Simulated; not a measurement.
# O8Si4Cl2Al2, r2SCAN: a self-consistent calculation at fixed positions

Program: an electronic-structure code (development build), plane waves with its own PAW datasets. The cell is a known structure type with other elements put in, at an estimated volume. It was generated, and needn't be a real material.

## Input

Lengths are in Å, energies in eV and positions fractional. Keys for the starting density, mixing and convergence are left out.

```yaml
crystal:
  lattice:
    - [4.298904, 0.0, 0.0]
    - [2.064797, 6.396183, 0.0]
    - [0.110599, 1.168313, 8.233327]
  atoms:
    - { symbol: O, position: [0.5232, 0.6249, 0.1813] }
    - { symbol: O, position: [0.4768, 0.3751, 0.8187] }
    - { symbol: Si, position: [0.4369, 0.4376, 0.1923] }
    - { symbol: Si, position: [0.5631, 0.5624, 0.8077] }
    - { symbol: O, position: [0.6348, 0.2359, 0.2072] }
    - { symbol: O, position: [0.3652, 0.7641, 0.7928] }
    - { symbol: Si, position: [0.8375, 0.6491, 0.1466] }
    - { symbol: Si, position: [0.1625, 0.3509, 0.8534] }
    - { symbol: O, position: [0.1009, 0.464, 0.1761] }
    - { symbol: O, position: [0.8991, 0.536, 0.8239] }
    - { symbol: O, position: [0.8383, 0.8465, 0.081] }
    - { symbol: O, position: [0.1617, 0.1535, 0.919] }
    - { symbol: Cl, position: [0.853, 0.79676, 0.45737] }
    - { symbol: Cl, position: [0.147, 0.20324, 0.54263] }
    - { symbol: Al, position: [0.21524, 0.03111, 0.22261] }
    - { symbol: Al, position: [0.78476, 0.96889, 0.77739] }
kpoints:
  mp_grid: { grid: [5, 3, 3], shift: [0.5, 0.0, 0.0] }
magnetization:
  spin_polarized: false
scf:
  occupations: { method: fermi_dirac }
  lower_state_search: "off"
hamiltonian:
  pseudopotentials: { kind: paw }
  xc: r2scan
basis:
  ecutwfc: 500
```

## Result

- Free energy: -10340.4714 eV per cell, -646.2795 eV per atom (its zero depends on the PAW datasets)
- Energy extrapolated to zero smearing: -10340.4147 eV per cell
- Valence electrons: 84
- k-points at the start of the run: 23
- Spin: not polarised

Electrons near each atom are the smooth valence density's integral over a sphere (radii in Å: O 0.95, Si 1.40, Cl 1.28, Al 1.40). The spheres may overlap, only waves up to 11 Å⁻¹ are summed, and the values aren't ionic charges.

| Atom | Electrons |
|---|---|
| O 1 | 6.33 |
| O 2 | 6.33 |
| Si 3 | 10.15 |
| Si 4 | 10.15 |
| O 5 | 6.03 |
| O 6 | 6.03 |
| Si 7 | 9.99 |
| Si 8 | 9.99 |
| O 9 | 6.37 |
| O 10 | 6.37 |
| O 11 | 6.02 |
| O 12 | 6.02 |
| Cl 13 | 6.17 |
| Cl 14 | 6.17 |
| Al 15 | 1.58 |
| Al 16 | 1.58 |

Long-wave Fourier components of the smooth valence density, as its integral over the cell times exp(-iG·r), in electrons:

| h k l | d, Å | Re | Im |
|---|---|---|---|
| 0 0 1 | 8.233 | 17.7 | 0.00 |
| 0 1 0 | 6.333 | -12.1 | 0.00 |
| 0 1 1 | 5.400 | -5.89 | 0.00 |
| 0 1 -1 | 4.710 | -9.59 | 0.00 |
| 0 0 2 | 4.117 | -13.5 | 0.00 |
| 1 0 0 | 4.089 | 1.62 | 0.00 |
| 1 1 0 | 4.051 | -7.05 | 0.00 |
| 1 1 1 | 3.724 | 10.8 | 0.00 |
| 1 0 -1 | 3.708 | -11.8 | 0.00 |
| 0 1 2 | 3.697 | 18.3 | 0.00 |
| 1 0 1 | 3.618 | 5.89 | 0.00 |
| 1 1 -1 | 3.553 | -8.93 | 0.00 |
| 0 1 -2 | 3.249 | 12.3 | 0.00 |
| 0 2 0 | 3.166 | -9.00 | 0.00 |

This state isn't known to be the ground state.
